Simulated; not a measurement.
# H6Sr2Ru, PBE: a self-consistent calculation at fixed positions

Program: an electronic-structure code (development build), plane waves with its own PAW datasets. The cell is a crystal's, with a point defect. It was generated, and needn't be a real material.

## Input

Lengths are in Å, energies in eV and positions fractional. Keys for the starting density, mixing and convergence are left out.

```yaml
crystal:
  lattice:
    - [0.016297, 3.750868, 3.744534]
    - [3.951971, -0.010172, 3.771003]
    - [3.938041, 3.763408, 0.003757]
  atoms:
    - { symbol: H, position: [0.990061, 0.008768, 0.99911] }
    - { symbol: Sr, position: [0.244164, 0.24744, 0.250289] }
    - { symbol: Sr, position: [0.751277, 0.748272, 0.747113] }
    - { symbol: H, position: [0.782155, 0.219226, 0.227187] }
    - { symbol: H, position: [0.223738, 0.778528, 0.212017] }
    - { symbol: H, position: [0.227586, 0.769043, 0.774874] }
    - { symbol: H, position: [0.781768, 0.220818, 0.771722] }
    - { symbol: Ru, position: [0.227706, 0.220825, 0.774336] }
    - { symbol: H, position: [0.782671, 0.776394, 0.213025] }
kpoints:
  mp_grid: { grid: [4, 4, 4], shift: [0.5, 0.0, 0.5] }
magnetization:
  spin_polarized: false
scf:
  occupations: { method: fermi_dirac, width: 0.0123 }
  lower_state_search: "off"
hamiltonian:
  pseudopotentials: { kind: paw }
  xc: pbe
total_charge: 2
basis:
  ecutwfc: 420
```

## Result

- Free energy: -13071.5746 eV per cell, -1452.3972 eV per atom (its zero depends on the PAW datasets)
- Energy extrapolated to zero smearing: -13071.5728 eV per cell
- Valence electrons: 40
- k-points at the start of the run: 32
- Spin: not polarised

Electrons near each atom are the smooth valence density's integral over a sphere (radii in Å: H 0.66, Sr 1.40, Ru 1.40). The spheres may overlap, only waves up to 11 Å⁻¹ are summed, and the values aren't ionic charges.

| Atom | Electrons |
|---|---|
| H 1 | 0.55 |
| Sr 2 | 8.04 |
| Sr 3 | 8.04 |
| H 4 | 0.50 |
| H 5 | 0.49 |
| H 6 | 0.50 |
| H 7 | 0.49 |
| Ru 8 | 14.83 |
| H 9 | 0.52 |

Long-wave Fourier components of the smooth valence density, as its integral over the cell times exp(-iG·r), in electrons:

| h k l | d, Å | Re | Im |
|---|---|---|---|
| 0 1 0 | 4.426 | 3.78 | -11.4 |
| 1 1 1 | 4.409 | 3.33 | -11.3 |
| 0 0 1 | 4.404 | 3.30 | 11.4 |
| 1 0 0 | 4.385 | 3.55 | -11.4 |
| 0 1 1 | 3.937 | 1.25 | 0.15 |
| 1 0 1 | 3.762 | 1.47 | -0.45 |
| 1 1 0 | 3.756 | -19.5 | -3.91 |
| 1 2 1 | 2.728 | -0.01 | -2.63 |
| 1 1 2 | 2.721 | 15.8 | 0.49 |
| 1 -1 0 | 2.719 | 15.8 | -0.23 |
| 1 0 -1 | 2.707 | -0.15 | -2.39 |
| 0 1 -1 | 2.666 | 0.03 | -2.60 |
| 2 1 1 | 2.650 | -0.07 | -2.13 |
| 0 2 1 | 2.360 | 1.84 | -6.70 |

This state isn't known to be the ground state.
